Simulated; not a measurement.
# Sb4As2Se4, r2SCAN: a self-consistent calculation at fixed positions

Program: an electronic-structure code (development build), plane waves with its own PAW datasets. The cell is a known structure type with other elements put in, at an estimated volume. It was generated, and needn't be a real material.

## Input

Lengths are in Å, energies in eV and positions fractional. Keys for the starting density, mixing and convergence are left out.

```yaml
crystal:
  lattice:
    - [0.0, 4.021958, 0.0]
    - [5.460476, -2.010979, 0.0]
    - [-0.04791, 2.010979, -11.476284]
  atoms:
    - { symbol: Sb, position: [0.9548, 0.7341, 0.8245] }
    - { symbol: Sb, position: [0.0452, 0.2659, 0.1755] }
    - { symbol: Sb, position: [0.8119, 0.2259, 0.6021] }
    - { symbol: Sb, position: [0.1881, 0.7741, 0.3979] }
    - { symbol: As, position: [0.3942, 0.7728, 0.9844] }
    - { symbol: As, position: [0.6058, 0.2272, 0.0156] }
    - { symbol: Se, position: [0.2114, 0.1852, 0.7624] }
    - { symbol: Se, position: [0.7886, 0.8148, 0.2376] }
    - { symbol: Se, position: [0.5937, 0.779, 0.5916] }
    - { symbol: Se, position: [0.4063, 0.221, 0.4084] }
kpoints:
  mp_grid: { grid: [5, 4, 2], shift: [0.0, 0.5, 0.5] }
magnetization:
  spin_polarized: false
scf:
  occupations: { method: fermi_dirac }
  lower_state_search: "off"
hamiltonian:
  pseudopotentials: { kind: paw }
  xc: r2scan
basis:
  ecutwfc: 500
```

## Result

- Free energy: -57639.4811 eV per cell, -5763.9481 eV per atom (its zero depends on the PAW datasets)
- Energy extrapolated to zero smearing: -57639.4789 eV per cell
- Valence electrons: 154
- k-points at the start of the run: 20
- Spin: not polarised

Electrons near each atom are the smooth valence density's integral over a sphere (radii in Å: Sb 1.40, As 1.40, Se 1.40). The spheres may overlap, only waves up to 11 Å⁻¹ are summed, and the values aren't ionic charges.

| Atom | Electrons |
|---|---|
| Sb 1 | 13.03 |
| Sb 2 | 13.03 |
| Sb 3 | 13.02 |
| Sb 4 | 13.02 |
| As 5 | 13.95 |
| As 6 | 13.95 |
| Se 7 | 15.08 |
| Se 8 | 15.08 |
| Se 9 | 15.11 |
| Se 10 | 15.11 |

Long-wave Fourier components of the smooth valence density, as its integral over the cell times exp(-iG·r), in electrons:

| h k l | d, Å | Re | Im |
|---|---|---|---|
| 0 0 1 | 11.476 | -4.73 | 0.00 |
| 0 0 2 | 5.738 | 1.67 | 0.00 |
| 0 1 0 | 5.460 | 21.1 | 0.00 |
| 0 1 -1 | 4.939 | -4.42 | 0.00 |
| 0 1 1 | 4.923 | -2.91 | 0.00 |
| 0 1 -2 | 3.964 | 12.9 | 0.00 |
| 0 1 2 | 3.947 | -17.8 | 0.00 |
| 0 0 3 | 3.825 | 6.64 | 0.00 |
| 1 0 0 | 3.725 | -4.74 | 0.00 |
| 1 -1 1 | 3.725 | -4.74 | 0.00 |
| 1 0 1 | 3.723 | 3.59 | 0.00 |
| 1 -1 0 | 3.723 | 3.59 | 0.00 |
| 1 0 -1 | 3.387 | 0.95 | 0.00 |
| 1 -1 2 | 3.387 | 0.95 | 0.00 |

This state isn't known to be the ground state.
